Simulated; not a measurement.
# SbNi2Li3O6N, r2SCAN: a self-consistent calculation at fixed positions

Program: an electronic-structure code (development build), plane waves with its own PAW datasets. The cell is a crystal's, with a point defect. It was generated, and needn't be a real material.

## Input

Lengths are in Å, energies in eV and positions fractional. Keys for the starting density, mixing and convergence are left out.

```yaml
crystal:
  lattice:
    - [2.711636, 4.539869, 0.012044]
    - [2.739208, -4.555804, 0.050495]
    - [1.769552, 0.015477, -5.121541]
  atoms:
    - { symbol: Sb, position: [0.008143, 0.001038, 0.027739] }
    - { symbol: Ni, position: [0.313665, 0.647027, 0.01002] }
    - { symbol: Ni, position: [0.708815, 0.3662, 0.961077] }
    - { symbol: Li, position: [0.137042, 0.807688, 0.506505] }
    - { symbol: Li, position: [0.808656, 0.16307, 0.500838] }
    - { symbol: Li, position: [0.462198, 0.481231, 0.498532] }
    - { symbol: O, position: [0.760041, 0.719557, 0.769371] }
    - { symbol: O, position: [0.251699, 0.199553, 0.232566] }
    - { symbol: O, position: [0.41136, 0.084031, 0.786894] }
    - { symbol: O, position: [0.903052, 0.611584, 0.247634] }
    - { symbol: O, position: [0.598281, 0.936542, 0.215281] }
    - { symbol: O, position: [0.109775, 0.430905, 0.745486] }
    - { symbol: "N", position: [0.469928, 0.472064, 0.165471] }
kpoints:
  mp_grid: { grid: [4, 4, 4], shift: [0.5, 0.0, 0.0] }
magnetization:
  spin_polarized: false
scf:
  occupations: { method: fermi_dirac }
  lower_state_search: "off"
hamiltonian:
  pseudopotentials: { kind: paw }
  xc: r2scan
basis:
  ecutwfc: 500
```

## Result

- Free energy: -22596.7778 eV per cell, -1738.2137 eV per atom (its zero depends on the PAW datasets)
- Energy extrapolated to zero smearing: -22596.6720 eV per cell
- Valence electrons: 101
- k-points at the start of the run: 32
- Spin: not polarised

Electrons near each atom are the smooth valence density's integral over a sphere (radii in Å: Sb 1.40, Ni 1.38, Li 1.40, O 0.95, N 1.02). The spheres may overlap, only waves up to 11 Å⁻¹ are summed, and the values aren't ionic charges.

| Atom | Electrons |
|---|---|
| Sb 1 | 13.58 |
| Ni 2 | 18.08 |
| Ni 3 | 18.16 |
| Li 4 | 3.15 |
| Li 5 | 2.70 |
| Li 6 | 3.59 |
| O 7 | 5.64 |
| O 8 | 6.14 |
| O 9 | 5.67 |
| O 10 | 5.71 |
| O 11 | 5.65 |
| O 12 | 5.65 |
| N 13 | 5.60 |

Long-wave Fourier components of the smooth valence density, as its integral over the cell times exp(-iG·r), in electrons:

| h k l | d, Å | Re | Im |
|---|---|---|---|
| 0 0 1 | 5.141 | 42.0 | -2.67 |
| 1 -1 0 | 4.548 | -0.07 | -3.48 |
| 0 1 0 | 4.512 | -11.8 | 0.96 |
| 1 0 0 | 4.480 | -3.02 | -0.74 |
| 0 1 1 | 3.967 | -4.86 | -3.01 |
| 1 0 1 | 3.967 | -6.53 | 0.76 |
| 1 -1 1 | 3.420 | -0.79 | -6.80 |
| 1 -1 -1 | 3.393 | -5.91 | 6.36 |
| 0 1 -1 | 3.010 | -10.7 | 4.10 |
| 1 0 -1 | 2.991 | -0.51 | -0.97 |
| 1 1 1 | 2.674 | 26.9 | -6.10 |
| 1 -2 0 | 2.625 | 23.3 | -0.54 |
| 2 -1 0 | 2.606 | 26.2 | -5.08 |
| 1 1 0 | 2.586 | 15.1 | -0.25 |

This state isn't known to be the ground state.
